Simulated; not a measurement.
# Cl4IrBr, r2SCAN with spin-orbit coupling: a self-consistent calculation at fixed positions

Program: an electronic-structure code (development build), plane waves with its own PAW datasets. The cell is a crystal's, with a point defect. It was generated, and needn't be a real material.

## Input

Lengths are in Å, energies in eV and positions fractional. Keys for the starting density, mixing and convergence are left out.

```yaml
crystal:
  lattice:
    - [4.272732, 4.498131, -0.008496]
    - [4.338515, -4.560776, -0.002319]
    - [0.004856, 0.002641, -3.88613]
  atoms:
    - { symbol: Cl, position: [0.193997, 0.832042, 0.519329] }
    - { symbol: Cl, position: [0.817163, 0.17921, 0.533337] }
    - { symbol: Ir, position: [0.988606, 0.98008, 0.967356] }
    - { symbol: Cl, position: [0.267885, 0.292363, 0.017682] }
    - { symbol: Cl, position: [0.731987, 0.731415, 0.02326] }
    - { symbol: Br, position: [0.528411, 0.010938, 0.148873] }
kpoints:
  mp_grid: { grid: [3, 3, 5], shift: [0.0, 0.5, 0.5] }
magnetization:
  noncollinear: true
  spin_orbit: true
scf:
  occupations: { method: fermi_dirac }
hamiltonian:
  pseudopotentials: { kind: paw_fr }
  xc: r2scan
basis:
  ecutwfc: 500
```

## Result

- Free energy: -19045.2077 eV per cell, -3174.2013 eV per atom (its zero depends on the PAW datasets)
- Energy extrapolated to zero smearing: -19045.1963 eV per cell
- Valence electrons: 52
- k-points at the start of the run: 23
- Spin: spinor wavefunctions, with every site's spin moment under 0.01 μB

Electrons near each atom are the smooth valence density's integral over a sphere (radii in Å: Cl 1.28, Ir 1.40, Br 1.40). The spheres may overlap, only waves up to 11 Å⁻¹ are summed, and the values aren't ionic charges.

| Atom | Electrons |
|---|---|
| Cl 1 | 6.22 |
| Cl 2 | 6.25 |
| Ir 3 | 15.85 |
| Cl 4 | 6.13 |
| Cl 5 | 6.37 |
| Br 6 | 6.16 |

Long-wave Fourier components of the smooth valence density, as its integral over the cell times exp(-iG·r), in electrons:

| h k l | d, Å | Re | Im |
|---|---|---|---|
| 0 1 0 | 6.287 | 23.5 | 1.34 |
| 1 0 0 | 6.196 | 12.3 | 1.77 |
| 1 -1 0 | 4.529 | 12.0 | 0.60 |
| 1 1 0 | 4.305 | 8.55 | 3.65 |
| 0 0 1 | 3.886 | 14.0 | -0.25 |
| 0 1 1 | 3.307 | 7.41 | 1.78 |
| 0 1 -1 | 3.304 | 7.38 | 0.90 |
| 1 0 1 | 3.296 | 4.86 | 6.42 |
| 1 0 -1 | 3.288 | 4.65 | -4.00 |
| 0 2 0 | 3.143 | 2.12 | 3.51 |
| 2 0 0 | 3.098 | 0.68 | 0.82 |
| 1 -1 1 | 2.951 | 18.9 | 2.72 |
| 1 -1 -1 | 2.947 | 18.5 | -2.35 |
| 1 1 1 | 2.888 | -4.69 | 8.95 |

This state isn't known to be the ground state.
